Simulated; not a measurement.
# SbCl6Rb2, PBE: a self-consistent calculation at fixed positions

Program: an electronic-structure code (development build), plane waves with its own PAW datasets. The cell matches entry 1518096 of the Crystallography Open Database, at 0.977 times its volume per atom.

## Input

Lengths are in Å, energies in eV and positions fractional. Keys for the starting density, mixing and convergence are left out.

```yaml
crystal:
  lattice:
    - [0.0, 5.03147, 5.03147]
    - [5.03147, 0.0, 5.03147]
    - [5.03147, 5.03147, 0.0]
  atoms:
    - { symbol: Sb, position: [0.0, 0.0, 0.0] }
    - { symbol: Cl, position: [0.7603, 0.2397, 0.2397] }
    - { symbol: Cl, position: [0.2397, 0.7603, 0.2397] }
    - { symbol: Cl, position: [0.2397, 0.7603, 0.7603] }
    - { symbol: Cl, position: [0.7603, 0.2397, 0.7603] }
    - { symbol: Cl, position: [0.2397, 0.2397, 0.7603] }
    - { symbol: Cl, position: [0.7603, 0.7603, 0.2397] }
    - { symbol: Rb, position: [0.25, 0.25, 0.25] }
    - { symbol: Rb, position: [0.75, 0.75, 0.75] }
kpoints:
  mp_grid: { grid: [3, 3, 3], shift: [0.0, 0.0, 0.0] }
magnetization:
  spin_polarized: false
scf:
  occupations: { method: fermi_dirac, width: 0.0209 }
  lower_state_search: "off"
hamiltonian:
  pseudopotentials: { kind: paw }
  xc: pbe
basis:
  ecutwfc: 420
```

## Result

- Free energy: -19507.7372 eV per cell, -2167.5264 eV per atom (its zero depends on the PAW datasets)
- Energy extrapolated to zero smearing: -19507.7346 eV per cell
- Valence electrons: 75
- k-points at the start of the run: 4
- Spin: not polarised

Electrons near each atom are the smooth valence density's integral over a sphere (radii in Å: Sb 1.40, Cl 1.28, Rb 1.40). The spheres may overlap, only waves up to 11 Å⁻¹ are summed, and the values aren't ionic charges.

| Atom | Electrons |
|---|---|
| Sb 1 | 13.27 |
| Cl 2 | 6.25 |
| Cl 3 | 6.25 |
| Cl 4 | 6.25 |
| Cl 5 | 6.25 |
| Cl 6 | 6.25 |
| Cl 7 | 6.25 |
| Rb 8 | 7.44 |
| Rb 9 | 7.44 |

Long-wave Fourier components of the smooth valence density, as its integral over the cell times exp(-iG·r), in electrons:

| h k l | d, Å | Re | Im |
|---|---|---|---|
| 0 0 1 | 5.810 | 14.7 | 0.00 |
| 0 1 0 | 5.810 | 14.7 | 0.00 |
| 1 0 0 | 5.810 | 14.7 | 0.00 |
| 1 1 1 | 5.810 | 14.7 | 0.00 |
| 0 1 1 | 5.032 | 10.0 | 0.00 |
| 1 0 1 | 5.032 | 10.0 | 0.00 |
| 1 1 0 | 5.032 | 10.0 | 0.00 |
| 0 1 -1 | 3.558 | 11.4 | 0.00 |
| 1 0 -1 | 3.558 | 11.4 | 0.00 |
| 1 1 2 | 3.558 | 11.4 | 0.00 |
| 1 2 1 | 3.558 | 11.4 | 0.00 |
| 1 -1 0 | 3.558 | 11.4 | 0.00 |
| 2 1 1 | 3.558 | 11.4 | 0.00 |
| 0 1 2 | 3.034 | 8.36 | 0.00 |

This state isn't known to be the ground state.
